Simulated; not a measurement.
# Ni2O8S2, r2SCAN: a self-consistent calculation at fixed positions

Program: an electronic-structure code (development build), plane waves with its own PAW datasets. The cell is strained, with displaced atoms. It was generated, and needn't be a real material.

## Input

Lengths are in Å, energies in eV and positions fractional. Keys for the starting density, mixing and convergence are left out.

```yaml
crystal:
  lattice:
    - [2.563995, 3.902338, -0.002263]
    - [2.56528, -3.903183, -0.001082]
    - [0.004112, 0.000954, -6.308861]
  atoms:
    - { symbol: Ni, position: [0.976893, 0.998885, 0.016615] }
    - { symbol: Ni, position: [0.025338, 0.004179, 0.515132] }
    - { symbol: O, position: [0.235678, 0.749052, 0.961604] }
    - { symbol: O, position: [0.736932, 0.246958, 0.488039] }
    - { symbol: O, position: [0.730459, 0.262674, 0.008961] }
    - { symbol: O, position: [0.245558, 0.740478, 0.517697] }
    - { symbol: S, position: [0.396308, 0.640726, 0.734221] }
    - { symbol: S, position: [0.654053, 0.348267, 0.236919] }
    - { symbol: O, position: [0.71097, 0.752577, 0.761562] }
    - { symbol: O, position: [0.256156, 0.213619, 0.219859] }
    - { symbol: O, position: [0.802314, 0.73431, 0.232023] }
    - { symbol: O, position: [0.250715, 0.284254, 0.754593] }
kpoints:
  mp_grid: { grid: [4, 4, 3], shift: [0.0, 0.0, 0.5] }
magnetization:
  spin_polarized: false
scf:
  occupations: { method: fermi_dirac, width: 0.0419 }
  lower_state_search: "off"
hamiltonian:
  pseudopotentials: { kind: paw }
  xc: r2scan
basis:
  ecutwfc: 500
```

## Result

- Free energy: -18037.5879 eV per cell, -1503.1323 eV per atom (its zero depends on the PAW datasets)
- Energy extrapolated to zero smearing: -18037.5676 eV per cell
- Valence electrons: 96
- k-points at the start of the run: 26
- Spin: not polarised

Electrons near each atom are the smooth valence density's integral over a sphere (radii in Å: Ni 1.38, O 0.95, S 1.32). The spheres may overlap, only waves up to 11 Å⁻¹ are summed, and the values aren't ionic charges.

| Atom | Electrons |
|---|---|
| Ni 1 | 18.33 |
| Ni 2 | 17.67 |
| O 3 | 5.62 |
| O 4 | 5.59 |
| O 5 | 5.79 |
| O 6 | 5.71 |
| S 7 | 8.70 |
| S 8 | 7.18 |
| O 9 | 6.14 |
| O 10 | 5.74 |
| O 11 | 5.80 |
| O 12 | 5.89 |

Long-wave Fourier components of the smooth valence density, as its integral over the cell times exp(-iG·r), in electrons:

| h k l | d, Å | Re | Im |
|---|---|---|---|
| 0 0 1 | 6.309 | 2.06 | 1.15 |
| 0 1 0 | 4.287 | 25.2 | -0.12 |
| 1 0 0 | 4.286 | 25.1 | -0.13 |
| 1 -1 0 | 3.903 | 27.5 | -2.37 |
| 0 1 1 | 3.547 | -6.81 | -2.00 |
| 1 0 1 | 3.547 | 6.98 | 1.47 |
| 0 1 -1 | 3.544 | 6.61 | 1.77 |
| 1 0 -1 | 3.543 | -6.56 | 7.71 |
| 1 -1 1 | 3.320 | -8.06 | 2.05 |
| 1 -1 -1 | 3.319 | 11.7 | 1.59 |
| 0 0 2 | 3.154 | 22.1 | -6.80 |
| 1 1 0 | 2.565 | 27.7 | 0.56 |
| 1 0 2 | 2.542 | 25.6 | -4.61 |
| 0 1 2 | 2.542 | 24.4 | -5.76 |

This state isn't known to be the ground state.
